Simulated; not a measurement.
# I2C2O4H4Cl, PBE: a self-consistent calculation at fixed positions

Program: an electronic-structure code (development build), plane waves with its own PAW datasets. The cell is a crystal's, with a point defect. It was generated, and needn't be a real material.

## Input

Lengths are in Å, energies in eV and positions fractional. Keys for the starting density, mixing and convergence are left out.

```yaml
crystal:
  lattice:
    - [3.290671, 3.495383, 0.043293]
    - [3.281141, -3.486305, 0.048631]
    - [-0.097518, 0.005394, -6.974013]
  atoms:
    - { symbol: I, position: [0.533135, 0.453747, 0.737534] }
    - { symbol: I, position: [0.446985, 0.512494, 0.248817] }
    - { symbol: C, position: [0.026519, 0.97756, 0.031195] }
    - { symbol: C, position: [0.019762, 0.002131, 0.493859] }
    - { symbol: O, position: [0.695077, 0.303588, 0.944577] }
    - { symbol: O, position: [0.30968, 0.661619, 0.430924] }
    - { symbol: O, position: [0.311136, 0.679452, 0.053941] }
    - { symbol: O, position: [0.678135, 0.330113, 0.563839] }
    - { symbol: H, position: [0.231446, 0.202614, 0.764004] }
    - { symbol: H, position: [0.778241, 0.822285, 0.249866] }
    - { symbol: H, position: [0.179201, 0.262306, 0.264103] }
    - { symbol: H, position: [0.834981, 0.744731, 0.755389] }
    - { symbol: Cl, position: [0.385924, 0.979247, 0.408475] }
kpoints:
  mp_grid: { grid: [4, 4, 3], shift: [0.5, 0.0, 0.5] }
magnetization:
  spin_polarized: true
scf:
  occupations: { method: fermi_dirac }
hamiltonian:
  pseudopotentials: { kind: paw }
  xc: pbe
total_charge: -2
basis:
  ecutwfc: 420
```

## Result

- Free energy: -18889.3283 eV per cell, -1453.0253 eV per atom (its zero depends on the PAW datasets)
- Energy extrapolated to zero smearing: -18889.2691 eV per cell
- Valence electrons: 79
- k-points at the start of the run: 24
- Spin: collinear
- Total spin moment of the cell: about -1.1 μB

Electrons near each atom are the smooth valence density's integral over a sphere (radii in Å: I 1.40, C 1.06, O 0.95, H 0.66, Cl 1.28). The spheres may overlap, only waves up to 11 Å⁻¹ are summed, and the values aren't ionic charges. The spin moments are the program's own, from other spheres that don't overlap.

| Atom | Electrons | Spin moment, μB |
|---|---|---|
| I 1 | 17.03 | 0.00 |
| I 2 | 17.00 | 0.00 |
| C 3 | 3.07 | -0.36 |
| C 4 | 3.40 | -0.33 |
| O 5 | 5.76 | -0.01 |
| O 6 | 6.34 | 0.00 |
| O 7 | 5.86 | -0.01 |
| O 8 | 6.22 | -0.01 |
| H 9 | 0.63 | 0.00 |
| H 10 | 0.56 | 0.02 |
| H 11 | 0.69 | 0.01 |
| H 12 | 0.61 | 0.01 |
| Cl 13 | 7.38 | 0.01 |

Long-wave Fourier components of the smooth valence density, as its integral over the cell times exp(-iG·r), in electrons:

| h k l | d, Å | Re | Im |
|---|---|---|---|
| 0 0 1 | 6.972 | -5.76 | -4.26 |
| 1 0 0 | 4.791 | -30.0 | -5.84 |
| 0 1 0 | 4.778 | -23.2 | -2.24 |
| 1 0 -1 | 3.985 | 18.7 | 1.34 |
| 0 1 -1 | 3.981 | -13.4 | 2.79 |
| 1 0 1 | 3.914 | -11.0 | 3.10 |
| 0 1 1 | 3.902 | 9.05 | -2.01 |
| 1 -1 0 | 3.491 | 12.0 | -3.80 |
| 0 0 2 | 3.486 | -4.48 | 1.60 |
| 1 1 0 | 3.285 | 39.2 | 1.46 |
| 1 -1 1 | 3.123 | 14.2 | 2.80 |
| 1 -1 -1 | 3.119 | -13.5 | 1.63 |
| 1 1 -1 | 3.004 | 0.45 | 1.07 |
| 1 1 1 | 2.940 | 2.15 | 2.96 |

This state isn't known to be the ground state.
